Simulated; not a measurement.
# Li2Pt2, a composed functional: a self-consistent calculation at fixed positions

Program: an electronic-structure code (development build), plane waves with its own PAW datasets. The cell is strained, with displaced atoms. It was generated, and needn't be a real material.

## Input

Lengths are in Å, energies in eV and positions fractional. Keys for the starting density, mixing and convergence are left out.

```yaml
crystal:
  lattice:
    - [3.98767, 2.431996, -0.019102]
    - [-1.353042, 2.473251, -0.014996]
    - [-0.00318, -0.02866, 4.289888]
  atoms:
    - { symbol: Li, position: [0.236382, 0.45948, 0.560836] }
    - { symbol: Li, position: [0.684953, 0.881888, 0.51939] }
    - { symbol: Pt, position: [0.068667, 0.010494, 0.052185] }
    - { symbol: Pt, position: [0.528907, 0.429965, 0.929863] }
kpoints:
  mp_grid: { grid: [3, 4, 3], shift: [0, 0, 0] }
magnetization:
  spin_polarized: false
scf:
  occupations: { method: fermi_dirac }
hamiltonian:
  pseudopotentials: { kind: paw }
  xc: { exchange: pbe, correlation: pbe, exx: { coeff: 0.45, omega: 0.2 } }
basis:
  ecutwfc: 420
```

## Result

The hybrid ran on the mesh above. Its free energy and density were then corrected to a 4×6×4 mesh, by adding the change that a PBE run showed between the two meshes.

- Free energy: -25465.1502 eV per cell, -6366.2875 eV per atom (its zero depends on the PAW datasets)
- Valence electrons: 42
- k-points at the start of the run: 19
- Spin: not polarised

Electrons near each atom are the smooth valence density's integral over a sphere (radii in Å: Li 1.40, Pt 1.40). The spheres may overlap, only waves up to 11 Å⁻¹ are summed, and the values aren't ionic charges.

| Atom | Electrons |
|---|---|
| Li 1 | 3.59 |
| Li 2 | 3.14 |
| Pt 3 | 17.08 |
| Pt 4 | 17.20 |

Long-wave Fourier components of the smooth valence density, as its integral over the cell times exp(-iG·r), in electrons:

| h k l | d, Å | Re | Im |
|---|---|---|---|
| 1 0 0 | 4.665 | -1.82 | -3.64 |
| 0 0 1 | 4.290 | 21.6 | 2.65 |
| 1 0 -1 | 3.170 | 2.23 | 5.66 |
| 1 0 1 | 3.146 | -1.64 | -10.9 |
| 0 1 0 | 2.816 | 0.52 | -4.30 |
| 1 1 0 | 2.463 | 14.1 | 0.34 |
| 0 1 -1 | 2.365 | -0.03 | 1.94 |
| 1 -1 0 | 2.362 | 15.3 | -4.61 |
| 0 1 1 | 2.343 | 2.67 | -10.6 |
| 2 0 0 | 2.333 | 10.2 | -10.6 |
| 1 1 -1 | 2.148 | 16.7 | -4.18 |
| 0 0 2 | 2.145 | 12.6 | -0.29 |
| 1 1 1 | 2.124 | 11.4 | -2.94 |
| 1 -1 1 | 2.074 | 10.4 | -8.19 |

This state isn't known to be the ground state.
